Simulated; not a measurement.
# Ca2Ru, a composed functional: a self-consistent calculation at fixed positions

Program: an electronic-structure code (development build), plane waves with its own PAW datasets. The cell is a known structure type with other elements put in, then strained and with its atoms displaced. It was generated, and needn't be a real material.

## Input

Lengths are in Å, energies in eV and positions fractional. Keys for the starting density, mixing and convergence are left out.

```yaml
crystal:
  lattice:
    - [0.00669, 3.451558, 6.4e-05]
    - [3.450505, 0.00669, 0.001203]
    - [1.726871, 1.729033, -4.97178]
  atoms:
    - { symbol: Ca, position: [0.313031, 0.364047, 0.326145] }
    - { symbol: Ca, position: [0.65106, 0.661624, 0.667886] }
    - { symbol: Ru, position: [0.027367, 0.968286, 0.004253] }
kpoints:
  mp_grid: { grid: [4, 4, 2], shift: [0, 0, 0] }
magnetization:
  spin_polarized: false
scf:
  occupations: { method: gaussian, width: 0.1172 }
hamiltonian:
  pseudopotentials: { kind: paw }
  xc: { exchange: pbe, correlation: pbe, exx: { coeff: 0.102 } }
basis:
  ecutwfc: 420
```

## Result

The hybrid ran on the mesh above. Its free energy and density were then corrected to a 6×6×4 mesh, by adding the change that a PBE run showed between the two meshes.

- Free energy: -9511.6557 eV per cell, -3170.5519 eV per atom (its zero depends on the PAW datasets)
- Valence electrons: 36
- k-points at the start of the run: 20
- Spin: not polarised

Electrons near each atom are the smooth valence density's integral over a sphere (radii in Å: Ca 1.40, Ru 1.40). The spheres may overlap, only waves up to 11 Å⁻¹ are summed, and the values aren't ionic charges.

| Atom | Electrons |
|---|---|
| Ca 1 | 8.81 |
| Ca 2 | 8.76 |
| Ru 3 | 15.07 |

Long-wave Fourier components of the smooth valence density, as its integral over the cell times exp(-iG·r), in electrons:

| h k l | d, Å | Re | Im |
|---|---|---|---|
| 0 0 1 | 4.972 | 6.03 | -0.51 |
| 1 0 0 | 3.261 | 4.43 | -2.46 |
| 1 0 1 | 3.261 | 3.84 | -2.92 |
| 0 1 0 | 3.260 | 3.10 | 2.65 |
| 0 1 1 | 3.259 | 5.16 | 2.12 |
| 0 0 2 | 2.486 | 2.55 | -0.60 |
| 1 1 1 | 2.445 | 17.0 | 0.47 |
| 1 -1 0 | 2.436 | 16.1 | -1.06 |
| 0 1 -1 | 2.391 | 16.2 | 0.81 |
| 1 0 -1 | 2.391 | 16.4 | -0.25 |
| 1 0 2 | 2.391 | 16.2 | -0.35 |
| 0 1 2 | 2.390 | 16.4 | 0.71 |
| 1 1 0 | 2.195 | 3.20 | 0.07 |
| 1 1 2 | 2.194 | 2.20 | -0.48 |

This state isn't known to be the ground state.
